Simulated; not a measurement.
# Ce2O6B2, r2SCAN +U: a self-consistent calculation at fixed positions

Program: an electronic-structure code (development build), plane waves with its own PAW datasets. The cell is strained, with displaced atoms. It was generated, and needn't be a real material.

## Input

Lengths are in Å, energies in eV and positions fractional. Keys for the starting density, mixing and convergence are left out.

```yaml
crystal:
  lattice:
    - [6.412588, -0.016825, 0.078404]
    - [-0.013507, 5.15277, -0.06017]
    - [-1.216955, -0.043528, 3.981162]
  symmetry: { detect: false, time_reversal: true }
  atoms:
    - { symbol: Ce, position: [0.778424, 0.200828, 0.636801] }
    - { symbol: Ce, position: [0.210284, 0.769712, 0.340008] }
    - { symbol: O, position: [0.382907, 0.256448, 0.289065] }
    - { symbol: O, position: [0.638767, 0.736155, 0.699567] }
    - { symbol: B, position: [0.222874, 0.255442, 0.032406] }
    - { symbol: B, position: [0.774551, 0.741878, 0.043044] }
    - { symbol: O, position: [0.18592, 0.0056, 0.877712] }
    - { symbol: O, position: [0.827488, 0.516816, 0.16963] }
    - { symbol: O, position: [0.82467, 0.996427, 0.139962] }
    - { symbol: O, position: [0.149561, 0.511593, 0.828028] }
kpoints:
  mp_grid: { grid: [3, 4, 5], shift: [0.0, 0.0, 0.5] }
magnetization:
  spin_polarized: false
scf:
  occupations: { method: fermi_dirac }
hamiltonian:
  pseudopotentials: { kind: paw }
  xc: r2scan
  hubbard:
    projectors: atomic
    sites: [{ species: Ce, l: f, u: 3.28, j: 0.88 }]
basis:
  ecutwfc: 500
```

## Result

- Free energy: -16914.7430 eV per cell, -1691.4743 eV per atom (its zero depends on the PAW datasets)
- Energy extrapolated to zero smearing: -16914.6021 eV per cell
- Valence electrons: 66
- k-points at the start of the run: 31
- Spin: not polarised

Electrons near each atom are the smooth valence density's integral over a sphere (radii in Å: Ce 1.40, O 0.95, B 1.15). The spheres may overlap, only waves up to 11 Å⁻¹ are summed, and the values aren't ionic charges.

| Atom | Electrons |
|---|---|
| Ce 1 | 9.18 |
| Ce 2 | 9.22 |
| O 3 | 5.98 |
| O 4 | 5.80 |
| B 5 | 5.18 |
| B 6 | 5.54 |
| O 7 | 5.90 |
| O 8 | 5.96 |
| O 9 | 5.96 |
| O 10 | 5.74 |

Eigenvalues of the Hubbard occupation matrices (for one spin):

- Ce 1 4f: 0.01 0.01 0.02 0.02 0.03 0.05 0.48
- Ce 2 4f: 0.01 0.01 0.02 0.02 0.03 0.06 0.47

Long-wave Fourier components of the smooth valence density, as the integral over the cell of the density times exp(-iG·r), in electrons:

| h k l | d, Å | Re | Im |
|---|---|---|---|
| 1 0 0 | 6.155 | 7.56 | 0.97 |
| 0 1 0 | 5.152 | 2.54 | 1.30 |
| 0 0 1 | 3.995 | 4.52 | -1.72 |
| 1 -1 0 | 3.974 | -1.37 | -1.06 |
| 1 1 0 | 3.928 | 1.07 | 1.83 |
| 1 0 -1 | 3.886 | 9.04 | -1.60 |
| 0 1 -1 | 3.193 | 1.53 | 0.39 |
| 1 1 -1 | 3.125 | -12.3 | -0.69 |
| 0 1 1 | 3.122 | -0.32 | 0.49 |
| 1 -1 -1 | 3.080 | 15.9 | -0.43 |
| 2 0 0 | 3.078 | -21.3 | -0.72 |
| 1 0 1 | 2.990 | 5.32 | -0.96 |
| 2 0 -1 | 2.856 | -20.4 | -0.22 |
| 2 -1 0 | 2.656 | -13.6 | 2.53 |

This state isn't known to be the ground state. Spin polarisation was switched off, and a magnetic state may lie much lower.
